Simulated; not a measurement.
# SrF6Ge, a composed functional: a self-consistent calculation at fixed positions

Program: an electronic-structure code (development build), plane waves with its own PAW datasets. The cell is a known structure type with other elements put in, then strained and with its atoms displaced. It was generated, and needn't be a real material.

## Input

Lengths are in Å, energies in eV and positions fractional. Keys for the starting density, mixing and convergence are left out.

```yaml
crystal:
  lattice:
    - [0.000813, 3.974265, 3.97123]
    - [3.969331, 0.004227, 3.967816]
    - [3.971011, 3.972531, 0.002547]
  atoms:
    - { symbol: Sr, position: [0.478985, 0.496782, 0.511605] }
    - { symbol: F, position: [0.804265, 0.204682, 0.202529] }
    - { symbol: F, position: [0.220176, 0.781241, 0.208073] }
    - { symbol: F, position: [0.206079, 0.807122, 0.787197] }
    - { symbol: F, position: [0.792068, 0.195786, 0.785344] }
    - { symbol: F, position: [0.165693, 0.231546, 0.800403] }
    - { symbol: F, position: [0.781827, 0.809257, 0.202051] }
    - { symbol: Ge, position: [0.958622, 0.996004, 0.036072] }
kpoints:
  mp_grid: { grid: [4, 4, 4], shift: [0.5, 0.5, 0.5] }
magnetization:
  spin_polarized: false
scf:
  occupations: { method: cold, width: 0.0498 }
  lower_state_search: "off"
hamiltonian:
  pseudopotentials: { kind: paw }
  xc: { exchange: r2scan, correlation: pbesol }
basis:
  ecutwfc: 500
```

## Result

- Free energy: -12742.3097 eV per cell, -1592.7887 eV per atom (its zero depends on the PAW datasets)
- Energy extrapolated to zero smearing: -12742.3097 eV per cell
- Valence electrons: 66
- k-points at the start of the run: 32
- Spin: not polarised

Electrons near each atom are the smooth valence density's integral over a sphere (radii in Å: Sr 1.40, F 0.96, Ge 1.40). The spheres may overlap, only waves up to 11 Å⁻¹ are summed, and the values aren't ionic charges.

| Atom | Electrons |
|---|---|
| Sr 1 | 8.13 |
| F 2 | 7.09 |
| F 3 | 6.89 |
| F 4 | 6.88 |
| F 5 | 6.94 |
| F 6 | 6.89 |
| F 7 | 7.16 |
| Ge 8 | 19.56 |

Long-wave Fourier components of the smooth valence density, as its integral over the cell times exp(-iG·r), in electrons:

| h k l | d, Å | Re | Im |
|---|---|---|---|
| 1 1 1 | 4.587 | 14.4 | 0.22 |
| 1 0 0 | 4.586 | 15.5 | 2.36 |
| 0 0 1 | 4.583 | 14.6 | -1.72 |
| 0 1 0 | 4.580 | 15.0 | -0.19 |
| 1 0 1 | 3.971 | 30.2 | 2.85 |
| 0 1 1 | 3.970 | 30.8 | -2.91 |
| 1 1 0 | 3.968 | 30.8 | 3.06 |
| 2 1 1 | 2.809 | 5.50 | 1.25 |
| 1 1 2 | 2.808 | 5.18 | -1.96 |
| 1 0 -1 | 2.807 | 5.72 | 3.68 |
| 1 -1 0 | 2.807 | 5.27 | 6.69 |
| 1 2 1 | 2.806 | 6.01 | 4.11 |
| 0 1 -1 | 2.805 | 5.38 | 2.57 |
| 2 1 2 | 2.396 | 4.50 | 0.61 |

This state isn't known to be the ground state.
